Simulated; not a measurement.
# Fe2Mn4O8, r2SCAN: a self-consistent calculation at fixed positions

Program: an electronic-structure code (development build), plane waves with its own PAW datasets. The cell is a known structure type with other elements put in, at an estimated volume. It was generated, and needn't be a real material.

## Input

Lengths are in Å, energies in eV and positions fractional. Keys for the starting density, mixing and convergence are left out.

```yaml
crystal:
  lattice:
    - [0.0, 4.20381198, 4.20381198]
    - [4.20381198, 0.0, 4.20381198]
    - [4.20381198, 4.20381198, 0.0]
  atoms:
    - { symbol: Fe, position: [0.125, 0.125, 0.125] }
    - { symbol: Fe, position: [0.875, 0.875, 0.875] }
    - { symbol: Mn, position: [0.5, 0.5, 0.5] }
    - { symbol: Mn, position: [0.0, 0.5, 0.5] }
    - { symbol: Mn, position: [0.5, 0.5, 0.0] }
    - { symbol: Mn, position: [0.5, 0.0, 0.5] }
    - { symbol: O, position: [0.26265, 0.26265, 0.26265] }
    - { symbol: O, position: [0.28795, 0.73735, 0.73735] }
    - { symbol: O, position: [0.26265, 0.26265, 0.71205] }
    - { symbol: O, position: [0.73735, 0.28795, 0.73735] }
    - { symbol: O, position: [0.71205, 0.26265, 0.26265] }
    - { symbol: O, position: [0.73735, 0.73735, 0.73735] }
    - { symbol: O, position: [0.26265, 0.71205, 0.26265] }
    - { symbol: O, position: [0.73735, 0.73735, 0.28795] }
kpoints:
  mp_grid: { grid: [4, 4, 4], shift: [0.0, 0.0, 0.0] }
magnetization:
  spin_polarized: false
scf:
  occupations: { method: fermi_dirac, width: 0.0344 }
  lower_state_search: "off"
hamiltonian:
  pseudopotentials: { kind: paw }
  xc: r2scan
basis:
  ecutwfc: 500
```

## Result

- Free energy: -29129.3123 eV per cell, -2080.6652 eV per atom (its zero depends on the PAW datasets)
- Energy extrapolated to zero smearing: -29129.2341 eV per cell
- Valence electrons: 140
- k-points at the start of the run: 8
- Spin: not polarised

Electrons near each atom are the smooth valence density's integral over a sphere (radii in Å: Fe 1.40, Mn 1.40, O 0.95). The spheres may overlap, only waves up to 11 Å⁻¹ are summed, and the values aren't ionic charges.

| Atom | Electrons |
|---|---|
| Fe 1 | 15.64 |
| Fe 2 | 15.64 |
| Mn 3 | 15.13 |
| Mn 4 | 15.13 |
| Mn 5 | 15.13 |
| Mn 6 | 15.13 |
| O 7 | 5.71 |
| O 8 | 5.71 |
| O 9 | 5.71 |
| O 10 | 5.71 |
| O 11 | 5.71 |
| O 12 | 5.71 |
| O 13 | 5.71 |
| O 14 | 5.71 |

Long-wave Fourier components of the smooth valence density, as its integral over the cell times exp(-iG·r), in electrons:

| h k l | d, Å | Re | Im |
|---|---|---|---|
| 0 0 1 | 4.854 | -11.1 | 0.00 |
| 0 1 0 | 4.854 | -11.1 | 0.00 |
| 1 0 0 | 4.854 | -11.1 | 0.00 |
| 1 1 1 | 4.854 | 11.1 | 0.00 |
| 0 1 -1 | 2.973 | 23.4 | 0.00 |
| 1 0 -1 | 2.973 | 23.4 | 0.00 |
| 1 1 2 | 2.973 | -23.4 | 0.00 |
| 1 2 1 | 2.973 | -23.4 | 0.00 |
| 1 -1 0 | 2.973 | 23.4 | 0.00 |
| 2 1 1 | 2.973 | -23.4 | 0.00 |
| 0 1 2 | 2.535 | -31.7 | 0.00 |
| 0 2 1 | 2.535 | -31.7 | 0.00 |
| 1 0 2 | 2.535 | -31.7 | 0.00 |
| 1 1 -1 | 2.535 | 31.7 | 0.00 |

This state isn't known to be the ground state.
